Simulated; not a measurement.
# Pt3In, r2SCAN: a self-consistent calculation at fixed positions

Program: an electronic-structure code (development build), plane waves with its own PAW datasets. The cell is strained, with displaced atoms. It was generated, and needn't be a real material.

## Input

Lengths are in Å, energies in eV and positions fractional. Keys for the starting density, mixing and convergence are left out.

```yaml
crystal:
  lattice:
    - [4.082016, -0.002174, 0.018534]
    - [-0.002174, 4.102417, 0.011104]
    - [0.018534, 0.011104, 4.041934]
  atoms:
    - { symbol: Pt, position: [0.52287, 0.484729, 0.0404] }
    - { symbol: Pt, position: [0.993243, 0.494076, 0.460995] }
    - { symbol: Pt, position: [0.523758, 0.00616, 0.498178] }
    - { symbol: In, position: [0.934447, 0.948533, 0.023791] }
kpoints:
  mp_grid: { grid: [5, 5, 5], shift: [0.5, 0.5, 0.0] }
magnetization:
  spin_polarized: false
scf:
  occupations: { method: fermi_dirac }
  lower_state_search: "off"
hamiltonian:
  pseudopotentials: { kind: paw }
  xc: r2scan
basis:
  ecutwfc: 500
```

## Result

- Free energy: -43222.7468 eV per cell, -10805.6867 eV per atom (its zero depends on the PAW datasets)
- Energy extrapolated to zero smearing: -43222.6964 eV per cell
- Valence electrons: 67
- k-points at the start of the run: 63
- Spin: not polarised

Electrons near each atom are the smooth valence density's integral over a sphere (radii in Å: Pt 1.40, In 1.40). The spheres may overlap, only waves up to 11 Å⁻¹ are summed, and the values aren't ionic charges.

| Atom | Electrons |
|---|---|
| Pt 1 | 17.11 |
| Pt 2 | 17.07 |
| Pt 3 | 17.06 |
| In 4 | 11.74 |

Long-wave Fourier components of the smooth valence density, as its integral over the cell times exp(-iG·r), in electrons:

| h k l | d, Å | Re | Im |
|---|---|---|---|
| 0 1 0 | 4.102 | -4.63 | 0.68 |
| 1 0 0 | 4.082 | -4.70 | 8.34 |
| 0 0 1 | 4.042 | -4.31 | -8.23 |
| 1 -1 0 | 2.895 | -3.49 | -0.73 |
| 1 1 0 | 2.892 | -4.91 | 5.56 |
| 0 1 1 | 2.887 | -3.61 | 6.12 |
| 1 0 1 | 2.885 | -2.30 | 1.53 |
| 0 1 -1 | 2.871 | -3.59 | -1.90 |
| 1 0 -1 | 2.859 | -4.15 | 3.17 |
| 1 1 1 | 2.364 | 28.8 | 1.99 |
| 1 -1 1 | 2.357 | 29.3 | -3.03 |
| 1 -1 -1 | 2.351 | 30.0 | -1.47 |
| 1 1 -1 | 2.341 | 27.7 | 3.18 |
| 0 2 0 | 2.051 | 23.8 | 4.20 |

This state isn't known to be the ground state.
